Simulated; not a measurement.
# Eu4As4Ag3, PBE: a self-consistent calculation at fixed positions

Program: an electronic-structure code (development build), plane waves with its own PAW datasets. The cell is a crystal's, with a point defect. It was generated, and needn't be a real material.

## Input

Lengths are in Å, energies in eV and positions fractional. Keys for the starting density, mixing and convergence are left out.

```yaml
crystal:
  lattice:
    - [6.844544, 3.788968, -0.055418]
    - [-2.351658, 3.91046, 0.019983]
    - [2.178764, 3.852062, 8.158694]
  atoms:
    - { symbol: Eu, position: [0.998904, 0.008239, 0.000201] }
    - { symbol: Eu, position: [0.504373, 0.505255, 0.997188] }
    - { symbol: Eu, position: [0.253974, 0.24668, 0.499169] }
    - { symbol: Eu, position: [0.76118, 0.751199, 0.498726] }
    - { symbol: As, position: [0.051747, 0.379771, 0.249499] }
    - { symbol: As, position: [0.539145, 0.875546, 0.258712] }
    - { symbol: As, position: [0.45803, 0.131779, 0.746193] }
    - { symbol: As, position: [0.965223, 0.624039, 0.749309] }
    - { symbol: Ag, position: [0.304081, 0.630337, 0.741215] }
    - { symbol: Ag, position: [0.788636, 0.131434, 0.752972] }
    - { symbol: Ag, position: [0.709735, 0.388329, 0.247704] }
kpoints:
  mp_grid: { grid: [3, 4, 3], shift: [0.5, 0.0, 0.5] }
magnetization:
  spin_polarized: false
scf:
  occupations: { method: fermi_dirac }
  lower_state_search: "off"
hamiltonian:
  pseudopotentials: { kind: paw }
  xc: pbe
basis:
  ecutwfc: 420
```

## Result

- Free energy: -77244.1248 eV per cell, -7022.1932 eV per atom (its zero depends on the PAW datasets)
- Energy extrapolated to zero smearing: -77242.2930 eV per cell
- Valence electrons: 185
- k-points at the start of the run: 19
- Spin: not polarised

Electrons near each atom are the smooth valence density's integral over a sphere (radii in Å: Eu 1.40, As 1.40, Ag 1.40). The spheres may overlap, only waves up to 11 Å⁻¹ are summed, and the values aren't ionic charges.

| Atom | Electrons |
|---|---|
| Eu 1 | 14.65 |
| Eu 2 | 14.66 |
| Eu 3 | 14.67 |
| Eu 4 | 14.66 |
| As 5 | 13.95 |
| As 6 | 14.02 |
| As 7 | 14.12 |
| As 8 | 14.09 |
| Ag 9 | 18.18 |
| Ag 10 | 18.16 |
| Ag 11 | 18.15 |

Long-wave Fourier components of the smooth valence density, as its integral over the cell times exp(-iG·r), in electrons:

| h k l | d, Å | Re | Im |
|---|---|---|---|
| 0 0 1 | 8.176 | -1.53 | 17.8 |
| 1 0 0 | 7.091 | -5.44 | 16.2 |
| 1 0 1 | 7.015 | 16.7 | 4.76 |
| 1 0 -1 | 4.500 | -13.6 | -0.87 |
| 1 0 2 | 4.442 | 3.56 | -14.2 |
| 0 1 1 | 4.402 | -9.64 | 9.79 |
| 0 1 0 | 4.383 | -12.2 | -10.4 |
| 0 0 2 | 4.088 | -44.6 | -0.26 |
| 1 -1 0 | 4.002 | 2.28 | 11.9 |
| 2 0 1 | 3.909 | -0.74 | -13.3 |
| 1 1 1 | 3.879 | 2.25 | 13.2 |
| 1 -1 -1 | 3.615 | -1.28 | 9.32 |
| 1 -1 1 | 3.574 | 2.42 | -7.17 |
| 2 0 0 | 3.546 | 2.96 | 8.46 |

This state isn't known to be the ground state.
